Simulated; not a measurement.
# O4Al2CsNa, PBE: a self-consistent calculation at fixed positions

Program: an electronic-structure code (development build), plane waves with its own PAW datasets. The cell is a crystal's, with a point defect. It was generated, and needn't be a real material.

## Input

Lengths are in Å, energies in eV and positions fractional. Keys for the starting density, mixing and convergence are left out.

```yaml
crystal:
  lattice:
    - [-0.047752, 3.83368, 3.929635]
    - [3.82059, 0.020819, 3.861064]
    - [3.87971, 3.82423, -0.038302]
  atoms:
    - { symbol: O, position: [0.121126, 0.129736, 0.127681] }
    - { symbol: O, position: [0.612917, 0.122406, 0.127931] }
    - { symbol: O, position: [0.120343, 0.122836, 0.625073] }
    - { symbol: O, position: [0.122229, 0.637979, 0.110089] }
    - { symbol: Al, position: [0.005529, 0.986124, 0.996675] }
    - { symbol: Al, position: [0.250373, 0.239168, 0.250689] }
    - { symbol: Cs, position: [0.48885, 0.506772, 0.496099] }
    - { symbol: Na, position: [0.759888, 0.753504, 0.75357] }
kpoints:
  mp_grid: { grid: [4, 4, 4], shift: [0.0, 0.5, 0.0] }
magnetization:
  spin_polarized: false
scf:
  occupations: { method: fermi_dirac }
  lower_state_search: "off"
hamiltonian:
  pseudopotentials: { kind: paw }
  xc: pbe
basis:
  ecutwfc: 420
```

## Result

- Free energy: -10509.7773 eV per cell, -1313.7222 eV per atom (its zero depends on the PAW datasets)
- Energy extrapolated to zero smearing: -10509.7773 eV per cell
- Valence electrons: 48
- k-points at the start of the run: 32
- Spin: not polarised

Electrons near each atom are the smooth valence density's integral over a sphere (radii in Å: O 0.95, Al 1.40, Cs 1.40, Na 1.40). The spheres may overlap, only waves up to 11 Å⁻¹ are summed, and the values aren't ionic charges.

| Atom | Electrons |
|---|---|
| O 1 | 5.91 |
| O 2 | 5.87 |
| O 3 | 5.89 |
| O 4 | 5.94 |
| Al 5 | 5.83 |
| Al 6 | 5.84 |
| Cs 7 | 6.74 |
| Na 8 | 8.10 |

Long-wave Fourier components of the smooth valence density, as its integral over the cell times exp(-iG·r), in electrons:

| h k l | d, Å | Re | Im |
|---|---|---|---|
| 1 0 0 | 4.514 | 4.25 | -2.11 |
| 0 0 1 | 4.500 | 4.17 | -1.50 |
| 1 1 1 | 4.442 | 2.24 | 2.11 |
| 0 1 0 | 4.410 | 4.39 | -0.95 |
| 1 1 0 | 3.913 | -2.54 | 0.71 |
| 0 1 1 | 3.873 | -3.04 | 0.29 |
| 1 0 1 | 3.818 | -2.52 | 1.03 |
| 1 0 -1 | 2.791 | 9.59 | -0.89 |
| 2 1 1 | 2.744 | 9.30 | -0.90 |
| 1 1 2 | 2.723 | 9.18 | 0.18 |
| 0 1 -1 | 2.722 | 9.30 | 0.71 |
| 1 2 1 | 2.716 | 9.12 | 0.42 |
| 1 -1 0 | 2.715 | 9.22 | -0.49 |
| 2 1 0 | 2.375 | -6.83 | -12.1 |

This state isn't known to be the ground state.
